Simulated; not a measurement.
# V2Zr2Si2, PBE: a self-consistent calculation at fixed positions

Program: an electronic-structure code (development build), plane waves with its own PAW datasets. The cell matches entry 9008332 of the Crystallography Open Database, at 1.006 times its volume per atom.

## Input

Lengths are in Å, energies in eV and positions fractional. Keys for the starting density, mixing and convergence are left out.

```yaml
crystal:
  lattice:
    - [3.701741, 0.0, 0.0]
    - [0.0, 3.701741, 0.0]
    - [0.0, 0.0, 7.225158]
  atoms:
    - { symbol: V, position: [0.0, 0.0, 0.0] }
    - { symbol: V, position: [0.5, 0.5, 0.0] }
    - { symbol: Zr, position: [0.5, 0.0, 0.64] }
    - { symbol: Zr, position: [0.0, 0.5, 0.36] }
    - { symbol: Si, position: [0.5, 0.0, 0.255] }
    - { symbol: Si, position: [0.0, 0.5, 0.745] }
kpoints:
  mp_grid: { grid: [5, 5, 3], shift: [0.5, 0.5, 0.0] }
magnetization:
  spin_polarized: false
scf:
  occupations: { method: fermi_dirac }
  lower_state_search: "off"
hamiltonian:
  pseudopotentials: { kind: paw }
  xc: pbe
basis:
  ecutwfc: 420
```

## Result

- Free energy: -15468.6833 eV per cell, -2578.1139 eV per atom (its zero depends on the PAW datasets)
- Energy extrapolated to zero smearing: -15468.6227 eV per cell
- Valence electrons: 58
- k-points at the start of the run: 12
- Spin: not polarised

Electrons near each atom are the smooth valence density's integral over a sphere (radii in Å: V 1.40, Zr 1.40, Si 1.40). The spheres may overlap, only waves up to 11 Å⁻¹ are summed, and the values aren't ionic charges.

| Atom | Electrons |
|---|---|
| V 1 | 12.35 |
| V 2 | 12.35 |
| Zr 3 | 10.11 |
| Zr 4 | 10.11 |
| Si 5 | 3.73 |
| Si 6 | 3.73 |

Long-wave Fourier components of the smooth valence density, as its integral over the cell times exp(-iG·r), in electrons:

| h k l | d, Å | Re | Im |
|---|---|---|---|
| 0 0 1 | 7.225 | 10.3 | 0.00 |
| 0 0 2 | 3.613 | 12.8 | 0.00 |
| 0 1 1 | 3.295 | 0.00 | 7.31 |
| 0 1 -1 | 3.295 | 0.00 | -7.31 |
| 1 0 1 | 3.295 | 0.00 | -7.31 |
| 1 0 -1 | 3.295 | 0.00 | 7.31 |
| 1 1 0 | 2.618 | 3.65 | 0.00 |
| 1 -1 0 | 2.618 | 3.65 | 0.00 |
| 0 1 2 | 2.585 | 0.00 | -9.40 |
| 0 1 -2 | 2.585 | 0.00 | 9.40 |
| 1 0 2 | 2.585 | 0.00 | 9.40 |
| 1 0 -2 | 2.585 | 0.00 | -9.40 |
| 1 1 1 | 2.461 | 19.8 | 0.00 |
| 1 1 -1 | 2.461 | 19.8 | 0.00 |

This state isn't known to be the ground state.
